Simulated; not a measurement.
# C2HgH2S2, a composed functional: a self-consistent calculation at fixed positions

Program: an electronic-structure code (development build), plane waves with its own PAW datasets. The cell is a known structure type with other elements put in, at an estimated volume. It was generated, and needn't be a real material.

## Input

Lengths are in Å, energies in eV and positions fractional. Keys for the starting density, mixing and convergence are left out.

```yaml
crystal:
  lattice:
    - [0.0, 3.986756, 0.0]
    - [5.364662, -1.993378, 0.0]
    - [0.584077, 0.0, -6.320123]
  atoms:
    - { symbol: C, position: [0.2597, 0.5194, 0.7739] }
    - { symbol: C, position: [0.7403, 0.4806, 0.2261] }
    - { symbol: Hg, position: [0.0, 0.0, 0.0] }
    - { symbol: H, position: [0.358, 0.716, 0.8362] }
    - { symbol: H, position: [0.642, 0.284, 0.1638] }
    - { symbol: S, position: [0.1269, 0.2538, 0.6778] }
    - { symbol: S, position: [0.8731, 0.7462, 0.3222] }
kpoints:
  mp_grid: { grid: [5, 4, 3], shift: [0.5, 0.0, 0.0] }
magnetization:
  spin_polarized: false
scf:
  occupations: { method: fermi_dirac, width: 0.0762 }
  lower_state_search: "off"
hamiltonian:
  pseudopotentials: { kind: paw }
  xc: { exchange: { b88: 0.31, pbe: 0.69 }, correlation: lda }
basis:
  ecutwfc: 420
```

## Result

- Free energy: -16299.7200 eV per cell, -2328.5314 eV per atom (its zero depends on the PAW datasets)
- Energy extrapolated to zero smearing: -16299.6876 eV per cell
- Valence electrons: 42
- k-points at the start of the run: 31
- Spin: not polarised

Electrons near each atom are the smooth valence density's integral over a sphere (radii in Å: C 1.06, Hg 1.40, H 0.66, S 1.32). The spheres may overlap, only waves up to 11 Å⁻¹ are summed, and the values aren't ionic charges.

| Atom | Electrons |
|---|---|
| C 1 | 3.96 |
| C 2 | 3.96 |
| Hg 3 | 18.76 |
| H 4 | 0.75 |
| H 5 | 0.75 |
| S 6 | 5.75 |
| S 7 | 5.75 |

Long-wave Fourier components of the smooth valence density, as its integral over the cell times exp(-iG·r), in electrons:

| h k l | d, Å | Re | Im |
|---|---|---|---|
| 0 0 1 | 6.320 | 15.3 | 0.00 |
| 0 1 0 | 5.342 | 9.55 | 0.00 |
| 0 1 1 | 4.279 | 19.7 | 0.00 |
| 0 1 -1 | 3.906 | 9.37 | 0.00 |
| 1 0 0 | 3.735 | 18.1 | 0.00 |
| 1 -1 0 | 3.735 | 18.1 | 0.00 |
| 1 0 1 | 3.262 | 20.8 | 0.00 |
| 1 -1 -1 | 3.262 | 20.8 | 0.00 |
| 1 0 -1 | 3.171 | 1.76 | 0.00 |
| 1 -1 1 | 3.171 | 1.77 | 0.00 |
| 0 0 2 | 3.160 | 4.47 | 0.00 |
| 0 1 2 | 2.837 | 11.5 | 0.00 |
| 0 2 0 | 2.671 | 10.0 | 0.00 |
| 1 1 0 | 2.656 | 9.96 | 0.00 |

This state isn't known to be the ground state.
